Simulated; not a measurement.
# Au10Mn4, r2SCAN: a self-consistent calculation at fixed positions

Program: an electronic-structure code (development build), plane waves with its own PAW datasets. The cell is a slab in vacuum. It was generated, and needn't be a real material.

## Input

Lengths are in Å, energies in eV and positions fractional. Keys for the starting density, mixing and convergence are left out.

```yaml
crystal:
  lattice:
    - [6.458801, 0.0, 0.0]
    - [1.408441, -9.75103, 0.0]
    - [0.0, 0.0, 13.614244]
  atoms:
    - { symbol: Au, position: [0.241114, 0.724908, 0.247899] }
    - { symbol: Au, position: [0.252916, 0.221209, 0.24795] }
    - { symbol: Mn, position: [0.976625, 0.585971, 0.129833] }
    - { symbol: Au, position: [0.713088, 0.44069, 0.016766] }
    - { symbol: Au, position: [0.132061, 0.821277, 0.055009] }
    - { symbol: Mn, position: [0.986025, 0.078132, 0.127326] }
    - { symbol: Au, position: [0.831244, 0.8531, 0.204947] }
    - { symbol: Au, position: [0.70396, 0.94729, 0.014736] }
    - { symbol: Au, position: [0.136332, 0.318905, 0.057539] }
    - { symbol: Mn, position: [0.405867, 0.460347, 0.171299] }
    - { symbol: Mn, position: [0.409477, 0.963306, 0.169439] }
    - { symbol: Au, position: [0.560767, 0.705321, 0.097639] }
    - { symbol: Au, position: [0.565231, 0.195703, 0.088533] }
    - { symbol: Au, position: [0.828181, 0.345353, 0.206748] }
kpoints:
  mp_grid: { grid: [3, 2, 1], shift: [0.5, 0.5, 0.0] }
magnetization:
  spin_polarized: false
scf:
  occupations: { method: fermi_dirac }
  lower_state_search: "off"
hamiltonian:
  pseudopotentials: { kind: paw }
  xc: r2scan
basis:
  ecutwfc: 500
```

## Result

- Free energy: -147228.9502 eV per cell, -10516.3536 eV per atom (its zero depends on the PAW datasets)
- Energy extrapolated to zero smearing: -147228.6040 eV per cell
- Valence electrons: 250
- k-points at the start of the run: 3
- Spin: not polarised

Electrons near each atom are the smooth valence density's integral over a sphere (radii in Å: Au 1.40, Mn 1.40). The spheres may overlap, only waves up to 11 Å⁻¹ are summed, and the values aren't ionic charges.

| Atom | Electrons |
|---|---|
| Au 1 | 17.74 |
| Au 2 | 17.73 |
| Mn 3 | 13.94 |
| Au 4 | 17.74 |
| Au 5 | 17.78 |
| Mn 6 | 13.97 |
| Au 7 | 17.80 |
| Au 8 | 17.77 |
| Au 9 | 17.77 |
| Mn 10 | 13.91 |
| Mn 11 | 13.97 |
| Au 12 | 17.78 |
| Au 13 | 17.79 |
| Au 14 | 17.76 |

Long-wave Fourier components of the smooth valence density, as its integral over the cell times exp(-iG·r), in electrons:

| h k l | d, Å | Re | Im |
|---|---|---|---|
| 0 0 1 | 13.614 | 147 | -156 |
| 0 1 0 | 9.751 | 3.09 | -0.58 |
| 0 1 1 | 7.927 | 2.77 | -1.91 |
| 0 1 -1 | 7.927 | 2.04 | 0.56 |
| 0 0 2 | 6.807 | -6.39 | -130 |
| 1 0 0 | 6.393 | 3.74 | 4.58 |
| 1 0 1 | 5.786 | -15.3 | 16.3 |
| 1 0 -1 | 5.786 | 12.6 | 27.2 |
| 1 1 0 | 5.735 | -0.38 | 1.64 |
| 0 1 2 | 5.582 | 1.97 | -2.80 |
| 0 1 -2 | 5.582 | 0.56 | -0.06 |
| 1 1 1 | 5.285 | 0.08 | 0.98 |
| 1 1 -1 | 5.285 | -1.19 | 0.70 |
| 1 -1 0 | 5.027 | -1.49 | -1.37 |

This state isn't known to be the ground state.
